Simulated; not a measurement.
# Pd2Si6Y2, RPBE: a self-consistent calculation at fixed positions

Program: an electronic-structure code (development build), plane waves with its own PAW datasets. The cell is a known structure type with other elements put in, at an estimated volume. It was generated, and needn't be a real material.

## Input

Lengths are in Å, energies in eV and positions fractional. Keys for the starting density, mixing and convergence are left out.

```yaml
crystal:
  lattice:
    - [-4.025497, 0.0, 0.0]
    - [0.0, -3.962253, 0.0]
    - [0.0, 1.981127, 10.519496]
  atoms:
    - { symbol: Pd, position: [0.5, 0.6141, 0.2282] }
    - { symbol: Si, position: [0.0, 0.5621, 0.1242] }
    - { symbol: "Y", position: [0.0, 0.1664, 0.3328] }
    - { symbol: Si, position: [0.5, 0.0585, 0.117] }
    - { symbol: Si, position: [0.5, 0.2855, 0.571] }
    - { symbol: Pd, position: [0.5, 0.3935, 0.787] }
    - { symbol: Si, position: [0.5, 0.724, 0.448] }
    - { symbol: "Y", position: [0.0, 0.8275, 0.655] }
    - { symbol: Si, position: [0.0, 0.4457, 0.8914] }
    - { symbol: Si, position: [0.5, 0.9398, 0.8796] }
kpoints:
  mp_grid: { grid: [5, 5, 2], shift: [0.5, 0.5, 0.5] }
magnetization:
  spin_polarized: false
scf:
  occupations: { method: fermi_dirac }
  lower_state_search: "off"
hamiltonian:
  pseudopotentials: { kind: paw }
  xc: rpbe
basis:
  ecutwfc: 420
```

## Result

- Free energy: -25510.1042 eV per cell, -2551.0104 eV per atom (its zero depends on the PAW datasets)
- Energy extrapolated to zero smearing: -25510.0718 eV per cell
- Valence electrons: 82
- k-points at the start of the run: 15
- Spin: not polarised

Electrons near each atom are the smooth valence density's integral over a sphere (radii in Å: Pd 1.40, Si 1.40, Y 1.40). The spheres may overlap, only waves up to 11 Å⁻¹ are summed, and the values aren't ionic charges.

| Atom | Electrons |
|---|---|
| Pd 1 | 18.10 |
| Si 2 | 3.72 |
| Y 3 | 9.00 |
| Si 4 | 3.65 |
| Si 5 | 3.77 |
| Pd 6 | 18.18 |
| Si 7 | 3.74 |
| Y 8 | 9.00 |
| Si 9 | 3.64 |
| Si 10 | 3.85 |

Long-wave Fourier components of the smooth valence density, as its integral over the cell times exp(-iG·r), in electrons:

| h k l | d, Å | Re | Im |
|---|---|---|---|
| 0 0 1 | 10.520 | -0.49 | -0.53 |
| 0 0 2 | 5.260 | -31.1 | 1.66 |
| 1 0 0 | 4.026 | -17.9 | 0.00 |
| 0 1 -1 | 3.894 | -15.2 | -0.78 |
| 0 1 0 | 3.894 | -15.3 | 0.78 |
| 1 0 1 | 3.760 | -8.61 | -0.40 |
| 1 0 -1 | 3.760 | -8.61 | 0.40 |
| 0 0 3 | 3.506 | -6.13 | 3.84 |
| 0 1 1 | 3.450 | 1.94 | -1.64 |
| 0 1 -2 | 3.450 | 1.94 | 1.64 |
| 1 0 2 | 3.197 | 16.0 | -2.40 |
| 1 0 -2 | 3.197 | 16.0 | 2.40 |
| 0 1 2 | 2.885 | 25.2 | -1.82 |
| 0 1 -3 | 2.885 | 25.2 | 1.82 |

This state isn't known to be the ground state.
